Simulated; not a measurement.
# Cr4As4O12, PBE +U: a self-consistent calculation at fixed positions

Program: an electronic-structure code (development build), plane waves with its own PAW datasets. The cell is a known structure type with other elements put in, at an estimated volume. It was generated, and needn't be a real material.

## Input

Lengths are in Å, energies in eV and positions fractional. Keys for the starting density, mixing and convergence are left out.

```yaml
crystal:
  lattice:
    - [0.0, 8.92402374, 0.0]
    - [-5.15229437, 5.94934584, 5.62315162]
    - [0.0, 5.94934584, 5.62315162]
  atoms:
    - { symbol: Cr, position: [0.0, 0.0, 0.0], spin: 3.0 }
    - { symbol: Cr, position: [0.5, 0.5, 0.5], spin: -3.0 }
    - { symbol: Cr, position: [0.0, 0.0, 0.5], spin: 3.0 }
    - { symbol: Cr, position: [0.5, 0.5, 0.0], spin: -3.0 }
    - { symbol: As, position: [0.0, 0.5, 0.25], spin: 0.0 }
    - { symbol: As, position: [0.5, 0.0, 0.75], spin: 0.0 }
    - { symbol: As, position: [0.0, 0.5, 0.75], spin: 0.0 }
    - { symbol: As, position: [0.5, 0.0, 0.25], spin: 0.0 }
    - { symbol: O, position: [0.0, 0.2259, 0.5241], spin: 0.0 }
    - { symbol: O, position: [0.5, 0.7259, 0.0241], spin: 0.0 }
    - { symbol: O, position: [0.13705, 0.63705, 0.11295], spin: 0.0 }
    - { symbol: O, position: [0.63705, 0.13705, 0.61295], spin: 0.0 }
    - { symbol: O, position: [0.36295, 0.13705, 0.61295], spin: 0.0 }
    - { symbol: O, position: [0.86295, 0.63705, 0.11295], spin: 0.0 }
    - { symbol: O, position: [0.0, 0.7741, 0.4759], spin: 0.0 }
    - { symbol: O, position: [0.5, 0.2741, 0.9759], spin: 0.0 }
    - { symbol: O, position: [0.36295, 0.86295, 0.38705], spin: 0.0 }
    - { symbol: O, position: [0.86295, 0.36295, 0.88705], spin: 0.0 }
    - { symbol: O, position: [0.13705, 0.36295, 0.88705], spin: 0.0 }
    - { symbol: O, position: [0.63705, 0.86295, 0.38705], spin: 0.0 }
kpoints:
  mp_grid: { grid: [3, 4, 5], shift: [0.0, 0.5, 0.5] }
magnetization:
  spin_polarized: true
scf:
  occupations: { method: fermi_dirac, width: 0.0219 }
hamiltonian:
  pseudopotentials: { kind: paw }
  xc: pbe
  hubbard:
    projectors: all-electron-ortho-atomic
    sites: [{ species: Cr, l: d, u_eff: 5.15 }]
basis:
  ecutwfc: 420
```

## Result

- Free energy: -39696.9298 eV per cell, -1984.8465 eV per atom (its zero depends on the PAW datasets)
- Energy extrapolated to zero smearing: -39696.9278 eV per cell
- Valence electrons: 188
- k-points at the start of the run: 30
- Spin: collinear
- Total spin moment of the cell: about 0.0 μB

Electrons near each atom are the smooth valence density's integral over a sphere (radii in Å: Cr 1.40, As 1.40, O 0.95). The spheres may overlap, only waves up to 11 Å⁻¹ are summed, and the values aren't ionic charges. The spin moments are the program's own, from other spheres that don't overlap.

| Atom | Electrons | Spin moment, μB |
|---|---|---|
| Cr 1 | 13.03 | 3.99 |
| Cr 2 | 13.03 | -3.99 |
| Cr 3 | 13.03 | 3.99 |
| Cr 4 | 13.03 | -3.99 |
| As 5 | 20.15 | 0.00 |
| As 6 | 20.15 | 0.00 |
| As 7 | 20.15 | 0.00 |
| As 8 | 20.15 | 0.00 |
| O 9 | 6.26 | 0.00 |
| O 10 | 6.26 | 0.00 |
| O 11 | 6.26 | 0.00 |
| O 12 | 6.26 | 0.00 |
| O 13 | 6.26 | 0.00 |
| O 14 | 6.26 | 0.00 |
| O 15 | 6.26 | 0.00 |
| O 16 | 6.26 | 0.00 |
| O 17 | 6.26 | 0.00 |
| O 18 | 6.26 | 0.00 |
| O 19 | 6.26 | 0.00 |
| O 20 | 6.26 | 0.00 |

Long-wave Fourier components of the smooth valence density, as its integral over the cell times exp(-iG·r), in electrons:

| h k l | d, Å | Re | Im |
|---|---|---|---|
| 1 1 0 | 3.944 | -15.6 | 0.00 |
| 1 -1 0 | 3.944 | -15.6 | 0.00 |
| 2 2 2 | 3.944 | -15.6 | 0.00 |
| 1 1 2 | 3.065 | 91.5 | 0.00 |
| 1 3 2 | 3.065 | 91.5 | 0.00 |
| 2 0 0 | 3.065 | 91.5 | 0.00 |
| 0 2 2 | 2.812 | -53.8 | 0.00 |
| 0 2 0 | 2.576 | 49.4 | 0.00 |
| 3 1 2 | 2.576 | 49.4 | 0.00 |
| 3 3 2 | 2.576 | 49.4 | 0.00 |
| 0 1 -1 | 2.342 | -33.8 | 0.00 |
| 0 3 1 | 2.342 | 33.8 | 0.00 |
| 3 0 1 | 2.342 | -33.8 | 0.00 |
| 3 2 1 | 2.342 | 33.8 | 0.00 |

This state isn't known to be the ground state.
